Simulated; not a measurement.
# O8Lu2V2, a composed functional: a self-consistent calculation at fixed positions

Program: an electronic-structure code (development build), plane waves with its own PAW datasets. The cell is strained, with displaced atoms. It was generated, and needn't be a real material.

## Input

Lengths are in Å, energies in eV and positions fractional. Keys for the starting density, mixing and convergence are left out.

```yaml
crystal:
  lattice:
    - [-3.4875943, 3.50279746, 3.26138882]
    - [3.38021793, -3.50159036, 3.13842111]
    - [3.54140021, 3.55539627, -3.26002182]
  atoms:
    - { symbol: O, position: [0.5332943, 0.34435894, 0.18592482] }
    - { symbol: O, position: [0.09871202, 0.4154261, 0.30437213] }
    - { symbol: O, position: [0.15855854, 0.34479787, 0.80844047] }
    - { symbol: O, position: [0.09843805, 0.78260951, 0.70174197] }
    - { symbol: O, position: [0.21177748, 0.89762822, 0.30559399] }
    - { symbol: O, position: [0.65481512, 0.47414215, 0.82166119] }
    - { symbol: O, position: [0.58603513, 0.89937622, 0.68484908] }
    - { symbol: O, position: [0.64172142, 0.83690517, 0.19756377] }
    - { symbol: Lu, position: [0.98595788, 0.00336284, 0.99767742] }
    - { symbol: Lu, position: [0.75187694, 0.25049214, 0.50299969] }
    - { symbol: V, position: [0.49857302, 0.49898154, 0.99663337] }
    - { symbol: V, position: [0.24710798, 0.74091852, 0.49929913] }
kpoints:
  mp_grid: { grid: [4, 4, 4], shift: [0.0, 0.5, 0.5] }
magnetization:
  spin_polarized: false
scf:
  occupations: { method: cold, width: 0.0513 }
  lower_state_search: "off"
hamiltonian:
  pseudopotentials: { kind: paw }
  xc: { exchange: r2scan, correlation: pbesol }
basis:
  ecutwfc: 500
```

## Result

- Free energy: -39928.1459 eV per cell, -3327.3455 eV per atom (its zero depends on the PAW datasets)
- Energy extrapolated to zero smearing: -39928.1459 eV per cell
- Valence electrons: 124
- k-points at the start of the run: 32
- Spin: not polarised

Electrons near each atom are the smooth valence density's integral over a sphere (radii in Å: O 0.95, Lu 1.40, V 1.40). The spheres may overlap, only waves up to 11 Å⁻¹ are summed, and the values aren't ionic charges.

| Atom | Electrons |
|---|---|
| O 1 | 5.82 |
| O 2 | 5.99 |
| O 3 | 5.86 |
| O 4 | 5.80 |
| O 5 | 5.79 |
| O 6 | 5.90 |
| O 7 | 5.88 |
| O 8 | 5.90 |
| Lu 9 | 22.78 |
| Lu 10 | 22.77 |
| V 11 | 16.13 |
| V 12 | 15.93 |

Long-wave Fourier components of the smooth valence density, as its integral over the cell times exp(-iG·r), in electrons:

| h k l | d, Å | Re | Im |
|---|---|---|---|
| 0 0 1 | 4.979 | 0.76 | 0.66 |
| 1 -1 0 | 4.903 | -0.47 | 2.97 |
| 1 0 -1 | 4.779 | 7.73 | -6.74 |
| 1 0 0 | 4.742 | 7.38 | 8.60 |
| 0 1 -1 | 4.738 | 7.20 | 6.66 |
| 0 1 0 | 4.618 | 6.28 | -7.02 |
| 1 -1 1 | 3.529 | 60.6 | 1.13 |
| 1 -1 -1 | 3.459 | 59.9 | -0.07 |
| 1 1 -1 | 3.199 | 0.38 | 0.16 |
| 0 1 -2 | 2.853 | 3.80 | -4.38 |
| 1 0 -2 | 2.842 | 2.49 | 4.92 |
| 2 -1 0 | 2.825 | 2.14 | 0.18 |
| 1 0 1 | 2.819 | 2.30 | -1.25 |
| 2 -1 -1 | 2.815 | 2.48 | 6.05 |

This state isn't known to be the ground state.
